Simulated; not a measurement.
# Cs2Ag2La2S6, r2SCAN: a self-consistent calculation at fixed positions

Program: an electronic-structure code (development build), plane waves with its own PAW datasets. The cell is a known structure type with other elements put in, at an estimated volume. It was generated, and needn't be a real material.

## Input

Lengths are in Å, energies in eV and positions fractional. Keys for the starting density, mixing and convergence are left out.

```yaml
crystal:
  lattice:
    - [4.188191, 0.0, 0.0]
    - [2.094096, -7.778906, 0.0]
    - [0.0, 0.0, -10.726532]
  atoms:
    - { symbol: Cs, position: [0.7413, 0.5174, 0.75] }
    - { symbol: Cs, position: [0.2587, 0.4826, 0.25] }
    - { symbol: Ag, position: [0.45583, 0.08834, 0.75] }
    - { symbol: Ag, position: [0.54417, 0.91166, 0.25] }
    - { symbol: La, position: [0.0, 0.0, 0.0] }
    - { symbol: La, position: [0.0, 0.0, 0.5] }
    - { symbol: S, position: [0.05627, 0.88746, 0.75] }
    - { symbol: S, position: [0.94373, 0.11254, 0.25] }
    - { symbol: S, position: [0.38271, 0.23458, 0.96282] }
    - { symbol: S, position: [0.61729, 0.76542, 0.46282] }
    - { symbol: S, position: [0.61729, 0.76542, 0.03718] }
    - { symbol: S, position: [0.38271, 0.23458, 0.53718] }
kpoints:
  mp_grid: { grid: [5, 3, 2], shift: [0.0, 0.0, 0.0] }
magnetization:
  spin_polarized: false
scf:
  occupations: { method: fermi_dirac }
  lower_state_search: "off"
hamiltonian:
  pseudopotentials: { kind: paw }
  xc: r2scan
basis:
  ecutwfc: 500
```

## Result

- Free energy: -44560.3575 eV per cell, -3713.3631 eV per atom (its zero depends on the PAW datasets)
- Energy extrapolated to zero smearing: -44560.1722 eV per cell
- Valence electrons: 114
- k-points at the start of the run: 16
- Spin: not polarised

Electrons near each atom are the smooth valence density's integral over a sphere (radii in Å: Cs 1.40, Ag 1.40, La 1.40, S 1.32). The spheres may overlap, only waves up to 11 Å⁻¹ are summed, and the values aren't ionic charges.

| Atom | Electrons |
|---|---|
| Cs 1 | 6.68 |
| Cs 2 | 6.68 |
| Ag 3 | 18.06 |
| Ag 4 | 18.06 |
| La 5 | 8.25 |
| La 6 | 8.25 |
| S 7 | 5.34 |
| S 8 | 5.34 |
| S 9 | 5.32 |
| S 10 | 5.32 |
| S 11 | 5.32 |
| S 12 | 5.32 |

Long-wave Fourier components of the smooth valence density, as its integral over the cell times exp(-iG·r), in electrons:

| h k l | d, Å | Re | Im |
|---|---|---|---|
| 0 1 0 | 7.779 | 44.0 | 0.00 |
| 0 1 1 | 6.297 | 14.6 | 0.00 |
| 0 1 -1 | 6.297 | -14.6 | 0.00 |
| 0 0 2 | 5.363 | -22.2 | 0.00 |
| 0 1 2 | 4.415 | -7.94 | 0.00 |
| 0 1 -2 | 4.415 | -7.94 | 0.00 |
| 1 0 0 | 4.044 | -21.7 | 0.00 |
| 1 1 0 | 4.044 | -21.7 | 0.00 |
| 0 2 0 | 3.889 | 19.6 | 0.00 |
| 1 0 1 | 3.784 | 4.04 | 0.00 |
| 1 0 -1 | 3.784 | -4.04 | 0.00 |
| 1 1 1 | 3.784 | -4.04 | 0.00 |
| 1 1 -1 | 3.784 | 4.04 | 0.00 |
| 0 2 1 | 3.656 | 20.9 | 0.00 |

This state isn't known to be the ground state.
